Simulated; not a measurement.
# Sr2NiO3, PBE +U with spin-orbit coupling: a self-consistent calculation at fixed positions

Program: an electronic-structure code (development build), plane waves with its own PAW datasets. The cell is a known structure type with other elements put in, then strained and with its atoms displaced. It was generated, and needn't be a real material.

## Input

Lengths are in Å, energies in eV and positions fractional. Keys for the starting density, mixing and convergence are left out.

```yaml
crystal:
  lattice:
    - [-0.026165, 0.02137, 3.616545]
    - [-0.04117, -3.966901, -0.023989]
    - [6.515539, 2.03953, -1.843908]
  atoms:
    - { symbol: Sr, position: [0.375165, 0.851077, 0.706166] }
    - { symbol: Sr, position: [0.626722, 0.147077, 0.293294] }
    - { symbol: Ni, position: [0.008394, 0.488329, 0.997778], spin: 2, spin_axis: [0.46539, -0.39524, -0.79196] }
    - { symbol: O, position: [0.133224, 0.632531, 0.300009] }
    - { symbol: O, position: [0.845103, 0.352677, 0.687213] }
    - { symbol: O, position: [0.997054, 0.989312, 0.986276] }
kpoints:
  mp_grid: { grid: [5, 5, 3], shift: [0.5, 0.0, 0.5] }
magnetization:
  noncollinear: true
  spin_orbit: true
scf:
  occupations: { method: fermi_dirac }
hamiltonian:
  pseudopotentials: { kind: paw_fr }
  xc: pbe
  hubbard:
    projectors: all-electron-ortho-atomic
    sites: [{ species: Ni, l: d, u_eff: 3.05 }]
basis:
  ecutwfc: 420
```

## Result

- Free energy: -14636.0786 eV per cell, -2439.3464 eV per atom (its zero depends on the PAW datasets)
- Energy extrapolated to zero smearing: -14636.0776 eV per cell
- Valence electrons: 56
- k-points at the start of the run: 75
- Spin: spinor wavefunctions
- Total spin moment of the cell: about (-0.1, 0.0, -0.1) μB

Electrons near each atom are the smooth valence density's integral over a sphere (radii in Å: Sr 1.40, Ni 1.38, O 0.95). The spheres may overlap, only waves up to 11 Å⁻¹ are summed, and the values aren't ionic charges. The spin moments are the program's own, under a smooth weight round each atom that overlaps its neighbours', so an atom can show some of a neighbour's spin and they needn't add up to the total.

| Atom | Electrons | Spin moment (x, y, z), μB |
|---|---|---|
| Sr 1 | 8.10 | 0.00, 0.00, 0.00 |
| Sr 2 | 8.08 | 0.00, 0.00, 0.00 |
| Ni 3 | 17.84 | -0.07, 0.00, -0.10 |
| O 4 | 5.60 | -0.01, 0.00, -0.01 |
| O 5 | 5.60 | 0.00, 0.00, -0.01 |
| O 6 | 5.65 | -0.01, 0.00, -0.01 |

Eigenvalues of the Hubbard occupation matrices (spin and orbital together):

- Ni 3 3d: 0.35 0.36 0.93 0.94 0.99 0.99 0.99 0.99 1.00 1.00

Long-wave Fourier components of the smooth valence density, as its integral over the cell times exp(-iG·r), in electrons:

| h k l | d, Å | Re | Im |
|---|---|---|---|
| 0 0 1 | 6.480 | 14.1 | 0.58 |
| 0 1 -1 | 3.815 | -7.59 | -0.99 |
| 0 1 0 | 3.771 | -9.14 | -1.00 |
| 1 0 -1 | 3.496 | 19.0 | -1.11 |
| 1 0 0 | 3.470 | 17.7 | -0.20 |
| 0 0 2 | 3.240 | 2.63 | 0.57 |
| 0 1 -2 | 2.952 | -8.56 | -1.42 |
| 0 1 1 | 2.892 | -8.85 | 0.19 |
| 1 0 -2 | 2.793 | 17.0 | -1.68 |
| 1 0 1 | 2.753 | 16.3 | -0.97 |
| 1 -1 0 | 2.688 | -24.9 | 1.32 |
| 1 1 -1 | 2.656 | -24.6 | -0.69 |
| 1 -1 1 | 2.486 | -4.31 | 1.68 |
| 1 -1 -1 | 2.481 | -2.77 | 1.09 |

This state isn't known to be the ground state.
